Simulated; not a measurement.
# Tl4Ca2O8, r2SCAN: a self-consistent calculation at fixed positions

Program: an electronic-structure code (development build), plane waves with its own PAW datasets. The cell matches entry 1000379 of the Crystallography Open Database, at 1.024 times its volume per atom.

## Input

Lengths are in Å, energies in eV and positions fractional. Keys for the starting density, mixing and convergence are left out.

```yaml
crystal:
  lattice:
    - [3.352083, 0.0, 0.0]
    - [1.676042, -5.555053, 0.0]
    - [0.0, 0.0, -10.562766]
  atoms:
    - { symbol: Tl, position: [0.3652, 0.2696, 0.9275] }
    - { symbol: Tl, position: [0.6348, 0.7304, 0.4275] }
    - { symbol: Tl, position: [0.6348, 0.7304, 0.0725] }
    - { symbol: Tl, position: [0.3652, 0.2696, 0.5725] }
    - { symbol: Ca, position: [0.1076, 0.7848, 0.75] }
    - { symbol: Ca, position: [0.8924, 0.2152, 0.25] }
    - { symbol: O, position: [0.287, 0.426, 0.372] }
    - { symbol: O, position: [0.713, 0.574, 0.872] }
    - { symbol: O, position: [0.713, 0.574, 0.628] }
    - { symbol: O, position: [0.287, 0.426, 0.128] }
    - { symbol: O, position: [0.0, 0.0, 0.0] }
    - { symbol: O, position: [0.0, 0.0, 0.5] }
    - { symbol: O, position: [0.461, 0.078, 0.75] }
    - { symbol: O, position: [0.539, 0.922, 0.25] }
kpoints:
  mp_grid: { grid: [6, 3, 2], shift: [0.5, 0.0, 0.5] }
magnetization:
  spin_polarized: false
scf:
  occupations: { method: fermi_dirac }
  lower_state_search: "off"
hamiltonian:
  pseudopotentials: { kind: paw }
  xc: r2scan
basis:
  ecutwfc: 500
```

## Result

- Free energy: -54025.9982 eV per cell, -3858.9999 eV per atom (its zero depends on the PAW datasets)
- Energy extrapolated to zero smearing: -54025.9968 eV per cell
- Valence electrons: 120
- k-points at the start of the run: 9
- Spin: not polarised

Electrons near each atom are the smooth valence density's integral over a sphere (radii in Å: Tl 1.40, Ca 1.40, O 0.95). The spheres may overlap, only waves up to 11 Å⁻¹ are summed, and the values aren't ionic charges.

| Atom | Electrons |
|---|---|
| Tl 1 | 11.22 |
| Tl 2 | 11.22 |
| Tl 3 | 11.22 |
| Tl 4 | 11.22 |
| Ca 5 | 8.55 |
| Ca 6 | 8.55 |
| O 7 | 5.58 |
| O 8 | 5.58 |
| O 9 | 5.58 |
| O 10 | 5.58 |
| O 11 | 5.59 |
| O 12 | 5.59 |
| O 13 | 5.67 |
| O 14 | 5.67 |

Long-wave Fourier components of the smooth valence density, as its integral over the cell times exp(-iG·r), in electrons:

| h k l | d, Å | Re | Im |
|---|---|---|---|
| 0 1 0 | 5.555 | -0.54 | 0.00 |
| 0 0 2 | 5.281 | 8.31 | 0.00 |
| 0 1 1 | 4.917 | 0.30 | 0.00 |
| 0 1 -1 | 4.917 | -0.30 | 0.00 |
| 0 1 2 | 3.828 | -3.66 | 0.00 |
| 0 1 -2 | 3.828 | -3.66 | 0.00 |
| 1 0 0 | 3.209 | -14.2 | 0.00 |
| 1 1 0 | 3.209 | -14.2 | 0.00 |
| 1 0 1 | 3.071 | 5.80 | 0.00 |
| 1 0 -1 | 3.071 | -5.80 | 0.00 |
| 1 1 1 | 3.071 | -5.80 | 0.00 |
| 1 1 -1 | 3.071 | 5.80 | 0.00 |
| 0 1 3 | 2.974 | 27.8 | 0.00 |
| 0 1 -3 | 2.974 | -27.8 | 0.00 |

This state isn't known to be the ground state.
